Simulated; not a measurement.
# Cl2O2Cs2, PBE: a self-consistent calculation at fixed positions

Program: an electronic-structure code (development build), plane waves with its own PAW datasets. The cell is a known structure type with other elements put in, at an estimated volume. It was generated, and needn't be a real material.

## Input

Lengths are in Å, energies in eV and positions fractional. Keys for the starting density, mixing and convergence are left out.

```yaml
crystal:
  lattice:
    - [4.341816, 0.0, 0.0]
    - [0.0, 4.341816, 0.0]
    - [0.0, 0.0, 7.359379]
  atoms:
    - { symbol: Cl, position: [0.0, 0.5, 0.635] }
    - { symbol: Cl, position: [0.5, 0.0, 0.365] }
    - { symbol: O, position: [0.0, 0.0, 0.0] }
    - { symbol: O, position: [0.5, 0.5, 0.0] }
    - { symbol: Cs, position: [0.0, 0.5, 0.18] }
    - { symbol: Cs, position: [0.5, 0.0, 0.82] }
kpoints:
  mp_grid: { grid: [4, 4, 3], shift: [0.5, 0.5, 0.0] }
magnetization:
  spin_polarized: false
scf:
  occupations: { method: fermi_dirac }
  lower_state_search: "off"
hamiltonian:
  pseudopotentials: { kind: paw }
  xc: pbe
basis:
  ecutwfc: 420
```

## Result

- Free energy: -14630.1527 eV per cell, -2438.3588 eV per atom (its zero depends on the PAW datasets)
- Energy extrapolated to zero smearing: -14629.9307 eV per cell
- Valence electrons: 44
- k-points at the start of the run: 6
- Spin: not polarised

Electrons near each atom are the smooth valence density's integral over a sphere (radii in Å: Cl 1.28, O 0.95, Cs 1.40). The spheres may overlap, only waves up to 11 Å⁻¹ are summed, and the values aren't ionic charges.

| Atom | Electrons |
|---|---|
| Cl 1 | 6.04 |
| Cl 2 | 6.04 |
| O 3 | 5.36 |
| O 4 | 5.36 |
| Cs 5 | 6.70 |
| Cs 6 | 6.70 |

Long-wave Fourier components of the smooth valence density, as its integral over the cell times exp(-iG·r), in electrons:

| h k l | d, Å | Re | Im |
|---|---|---|---|
| 0 0 1 | 7.359 | 9.37 | 0.00 |
| 0 1 1 | 3.740 | 0.00 | 1.02 |
| 0 1 -1 | 3.740 | 0.00 | -1.02 |
| 1 0 1 | 3.740 | 0.00 | -1.02 |
| 1 0 -1 | 3.740 | 0.00 | 1.02 |
| 0 0 2 | 3.680 | 3.32 | 0.00 |
| 1 1 0 | 3.070 | -4.47 | 0.00 |
| 1 -1 0 | 3.070 | -4.47 | 0.00 |
| 1 1 1 | 2.833 | 10.4 | 0.00 |
| 1 1 -1 | 2.833 | 10.4 | 0.00 |
| 1 -1 1 | 2.833 | 10.4 | 0.00 |
| 1 -1 -1 | 2.833 | 10.4 | 0.00 |
| 0 1 2 | 2.807 | 0.00 | 10.1 |
| 0 1 -2 | 2.807 | 0.00 | -10.1 |

This state isn't known to be the ground state.
